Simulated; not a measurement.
# ThAg2, r2SCAN with spin-orbit coupling: a self-consistent calculation at fixed positions

Program: an electronic-structure code (development build), plane waves with its own PAW datasets. The cell is a known structure type with other elements put in, at an estimated volume. It was generated, and needn't be a real material.

## Input

Lengths are in Å, energies in eV and positions fractional. Keys for the starting density, mixing and convergence are left out.

```yaml
crystal:
  lattice:
    - [-2.437785, 2.437785, 2.990746]
    - [2.437785, -2.437785, 2.990746]
    - [2.437785, 2.437785, -2.990746]
  atoms:
    - { symbol: Th, position: [0.0, 0.0, 0.0] }
    - { symbol: Ag, position: [0.75, 0.25, 0.5] }
    - { symbol: Ag, position: [0.25, 0.75, 0.5] }
kpoints:
  mp_grid: { grid: [5, 5, 5], shift: [0.0, 0.0, 0.0] }
magnetization:
  noncollinear: true
  spin_orbit: true
scf:
  occupations: { method: gaussian, width: 0.0653 }
hamiltonian:
  pseudopotentials: { kind: paw_fr }
  xc: r2scan
basis:
  ecutwfc: 500
```

## Result

- Free energy: -28404.1000 eV per cell, -9468.0333 eV per atom (its zero depends on the PAW datasets)
- Energy extrapolated to zero smearing: -28404.0956 eV per cell
- Valence electrons: 50
- k-points at the start of the run: 18
- Spin: spinor wavefunctions, with every site's spin moment under 0.01 μB

Electrons near each atom are the smooth valence density's integral over a sphere (radii in Å: Th 1.40, Ag 1.40). The spheres may overlap, only waves up to 11 Å⁻¹ are summed, and the values aren't ionic charges.

| Atom | Electrons |
|---|---|
| Th 1 | 8.64 |
| Ag 2 | 18.36 |
| Ag 3 | 18.36 |

Long-wave Fourier components of the smooth valence density, as the integral over the cell of the density times exp(-iG·r), in electrons:

| h k l | d, Å | Re | Im |
|---|---|---|---|
| 0 1 0 | 3.779 | 5.53 | 0.00 |
| 0 1 -1 | 3.779 | 5.53 | 0.00 |
| 1 0 0 | 3.779 | 5.53 | 0.00 |
| 1 0 -1 | 3.779 | 5.53 | 0.00 |
| 0 0 1 | 3.447 | -22.8 | 0.00 |
| 1 -1 0 | 3.447 | -22.8 | 0.00 |
| 1 1 -1 | 2.991 | -21.3 | 0.00 |
| 1 -1 1 | 2.438 | 23.3 | 0.00 |
| 1 -1 -1 | 2.438 | 23.3 | 0.00 |
| 0 2 -1 | 2.259 | 21.2 | 0.00 |
| 1 1 0 | 2.259 | 21.2 | 0.00 |
| 1 1 -2 | 2.259 | 21.2 | 0.00 |
| 2 0 -1 | 2.259 | 21.2 | 0.00 |
| 0 1 1 | 2.049 | 1.12 | 0.00 |

This state isn't known to be the ground state.
